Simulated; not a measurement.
# Gd2Se2, PBE with spin-orbit coupling: a self-consistent calculation at fixed positions

Program: an electronic-structure code (development build), plane waves with its own PAW datasets. The cell is strained, with displaced atoms. It was generated, and needn't be a real material.

## Input

Lengths are in Å, energies in eV and positions fractional. Keys for the starting density, mixing and convergence are left out.

```yaml
crystal:
  lattice:
    - [-2.890714, -0.025301, 2.961468]
    - [2.794555, 0.056475, 2.865308]
    - [0.081776, 5.818859, 0.031174]
  atoms:
    - { symbol: Gd, position: [0.903448, 0.002661, 0.017835], spin: 7, spin_axis: [0.01405, 0.99989, 0.00536] }
    - { symbol: Gd, position: [0.559901, 0.488835, 0.508637], spin: -7, spin_axis: [0.01405, 0.99989, 0.00536] }
    - { symbol: Se, position: [0.065996, 0.90305, 0.455075] }
    - { symbol: Se, position: [0.496001, 0.453643, 0.035367] }
kpoints:
  mp_grid: { grid: [4, 5, 3], shift: [0.0, 0.5, 0.5] }
magnetization:
  noncollinear: true
  spin_orbit: true
scf:
  occupations: { method: fermi_dirac }
hamiltonian:
  pseudopotentials: { kind: paw_fr }
  xc: pbe
basis:
  ecutwfc: 420
```

## Result

- Free energy: -29628.7960 eV per cell, -7407.1990 eV per atom (its zero depends on the PAW datasets)
- Energy extrapolated to zero smearing: -29628.7179 eV per cell
- Valence electrons: 68
- k-points at the start of the run: 60
- Spin: spinor wavefunctions
- Total spin moment of the cell: about (-0.3, 0.1, 0.0) μB

Electrons near each atom are the smooth valence density's integral over a sphere (radii in Å: Gd 1.40, Se 1.40). The spheres may overlap, only waves up to 11 Å⁻¹ are summed, and the values aren't ionic charges. The spin moments are the program's own, under a smooth weight round each atom that overlaps its neighbours', so an atom can show some of a neighbour's spin and they needn't add up to the total.

| Atom | Electrons | Spin moment (x, y, z), μB |
|---|---|---|
| Gd 1 | 15.97 | 0.04, -0.47, 6.47 |
| Gd 2 | 15.89 | -0.30, 0.52, -6.47 |
| Se 3 | 15.30 | 0.00, 0.00, 0.00 |
| Se 4 | 15.35 | 0.00, 0.00, 0.02 |

Long-wave Fourier components of the smooth valence density, as its integral over the cell times exp(-iG·r), in electrons:

| h k l | d, Å | Re | Im |
|---|---|---|---|
| 0 0 1 | 5.817 | 0.13 | -8.02 |
| 1 0 0 | 4.137 | -2.51 | 6.78 |
| 0 1 0 | 4.000 | -1.71 | 2.53 |
| 1 0 -1 | 3.392 | -0.88 | 8.68 |
| 1 0 1 | 3.351 | -2.64 | 4.52 |
| 0 1 1 | 3.340 | 3.73 | -11.2 |
| 0 1 -1 | 3.254 | 1.29 | -6.94 |
| 1 1 0 | 2.912 | 38.9 | 8.02 |
| 0 0 2 | 2.908 | 38.7 | -2.25 |
| 1 -1 0 | 2.841 | 32.6 | -10.2 |
| 1 1 1 | 2.616 | 0.66 | 3.81 |
| 1 1 -1 | 2.592 | -3.17 | 14.1 |
| 1 -1 -1 | 2.582 | 5.57 | 18.6 |
| 1 -1 1 | 2.524 | 1.34 | 10.4 |

This state isn't known to be the ground state.
